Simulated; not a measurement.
# TiSe2, a composed functional: a self-consistent calculation at fixed positions

Program: an electronic-structure code (development build), plane waves with its own PAW datasets. The cell is a crystal's, with a point defect. It was generated, and needn't be a real material.

## Input

Lengths are in Å, energies in eV and positions fractional. Keys for the starting density, mixing and convergence are left out.

```yaml
crystal:
  lattice:
    - [3.582835, -0.003173, -0.02003]
    - [-1.794166, 3.050884, 0.014271]
    - [-0.03501, 0.008591, 6.307842]
  atoms:
    - { symbol: Ti, position: [0.988324, 0.994574, 0.000146], spin: 1.0 }
    - { symbol: Se, position: [0.327146, 0.661871, 0.259115] }
    - { symbol: Se, position: [0.675973, 0.33595, 0.75498] }
kpoints:
  mp_grid: { grid: [4, 4, 2], shift: [0, 0, 0] }
magnetization:
  spin_polarized: true
scf:
  occupations: { method: fermi_dirac }
hamiltonian:
  pseudopotentials: { kind: paw }
  xc:
    exchange: hjs_pbesol
    correlation: pbesol
    exx: { coeff: 0.173, omega: 0.183 }
basis:
  ecutwfc: 420
```

## Result

The hybrid ran on the mesh above. Its free energy and density were then corrected to a 6×6×3 mesh, by adding the change that a PBEsol run showed between the two meshes.

- Free energy: -13350.1343 eV per cell, -4450.0448 eV per atom (its zero depends on the PAW datasets)
- Valence electrons: 44
- k-points at the start of the run: 20
- Spin: collinear, with every site's spin moment under 0.01 μB

Electrons near each atom are the smooth valence density's integral over a sphere (radii in Å: Ti 1.40, Se 1.40). The spheres may overlap, only waves up to 11 Å⁻¹ are summed, and the values aren't ionic charges.

| Atom | Electrons |
|---|---|
| Ti 1 | 10.83 |
| Se 2 | 14.99 |
| Se 3 | 15.05 |

Long-wave Fourier components of the smooth valence density, as its integral over the cell times exp(-iG·r), in electrons:

| h k l | d, Å | Re | Im |
|---|---|---|---|
| 0 0 1 | 6.308 | 10.0 | 0.00 |
| 0 0 2 | 3.154 | -14.9 | 1.97 |
| 1 -1 0 | 3.091 | -4.24 | 0.48 |
| 1 0 0 | 3.087 | -2.82 | 0.65 |
| 0 1 0 | 3.049 | -4.18 | 0.17 |
| 1 -1 -1 | 2.788 | -10.8 | -0.21 |
| 1 0 -1 | 2.781 | 25.2 | 1.15 |
| 1 -1 1 | 2.764 | 24.3 | -0.82 |
| 1 0 1 | 2.764 | -11.5 | 1.48 |
| 0 1 1 | 2.748 | 24.2 | -0.45 |
| 0 1 -1 | 2.742 | -10.7 | -0.65 |
| 1 -1 -2 | 2.220 | 14.6 | 0.90 |
| 1 0 -2 | 2.215 | 12.9 | 0.97 |
| 1 0 2 | 2.197 | 13.3 | -0.41 |

This state isn't known to be the ground state.
